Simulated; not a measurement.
# BaTiO3, HSE06: a self-consistent calculation at fixed positions

Program: an electronic-structure code (development build), plane waves with its own PAW datasets. The cell matches entry 9016624 of the Crystallography Open Database, at 0.988 times its volume per atom.

## Input

Lengths are in Å, energies in eV and positions fractional. Keys for the starting density, mixing and convergence are left out.

```yaml
crystal:
  lattice:
    - [3.98747082, 0.0, 0.0]
    - [0.01141212, 3.98745091, 0.0]
    - [0.01141212, 0.01138225, 3.98744095]
  atoms:
    - { symbol: Ba, position: [0.0, 0.0, 0.0] }
    - { symbol: Ti, position: [0.4893, 0.4893, 0.4893], spin: 1.0 }
    - { symbol: O, position: [0.5113, 0.5113, 0.02] }
    - { symbol: O, position: [0.02, 0.5113, 0.5113] }
    - { symbol: O, position: [0.5113, 0.02, 0.5113] }
kpoints:
  mp_grid: { grid: [3, 3, 3], shift: [0, 0, 0] }
magnetization:
  spin_polarized: true
scf:
  occupations: { method: fermi_dirac }
hamiltonian:
  pseudopotentials: { kind: paw }
  xc: hse06
basis:
  ecutwfc: 420
```

## Result

The hybrid ran on the mesh above. Its free energy and density were then corrected to a 5×5×5 mesh, by adding the change that a PBE run showed between the two meshes.

- Free energy: -10163.5061 eV per cell, -2032.7012 eV per atom (its zero depends on the PAW datasets)
- Valence electrons: 40
- k-points at the start of the run: 6
- Spin: collinear, with every site's spin moment under 0.01 μB

Electrons near each atom are the smooth valence density's integral over a sphere (radii in Å: Ba 1.40, Ti 1.40, O 0.95). The spheres may overlap, only waves up to 11 Å⁻¹ are summed, and the values aren't ionic charges.

| Atom | Electrons |
|---|---|
| Ba 1 | 7.44 |
| Ti 2 | 11.89 |
| O 3 | 5.77 |
| O 4 | 5.77 |
| O 5 | 5.77 |

Long-wave Fourier components of the smooth valence density, as its integral over the cell times exp(-iG·r), in electrons:

| h k l | d, Å | Re | Im |
|---|---|---|---|
| 1 0 0 | 3.987 | -8.48 | -0.51 |
| 0 1 0 | 3.987 | -8.48 | -0.51 |
| 0 0 1 | 3.987 | -8.48 | -0.51 |
| 0 1 1 | 2.824 | 5.49 | 2.05 |
| 1 0 1 | 2.824 | 5.49 | 2.05 |
| 1 1 0 | 2.824 | 5.49 | 2.05 |
| 0 1 -1 | 2.816 | 5.41 | 0.00 |
| 1 0 -1 | 2.816 | 5.41 | 0.00 |
| 1 -1 0 | 2.816 | 5.41 | 0.00 |
| 1 1 1 | 2.309 | 6.86 | -4.09 |
| 1 1 -1 | 2.300 | 7.06 | -1.37 |
| 1 -1 1 | 2.300 | 7.06 | -1.37 |
| 1 -1 -1 | 2.300 | 7.06 | 1.37 |
| 2 0 0 | 1.994 | 14.5 | -1.02 |

This state isn't known to be the ground state. A hybrid can settle in a wrong state on a partly filled d or f shell, so these values are doubtful.
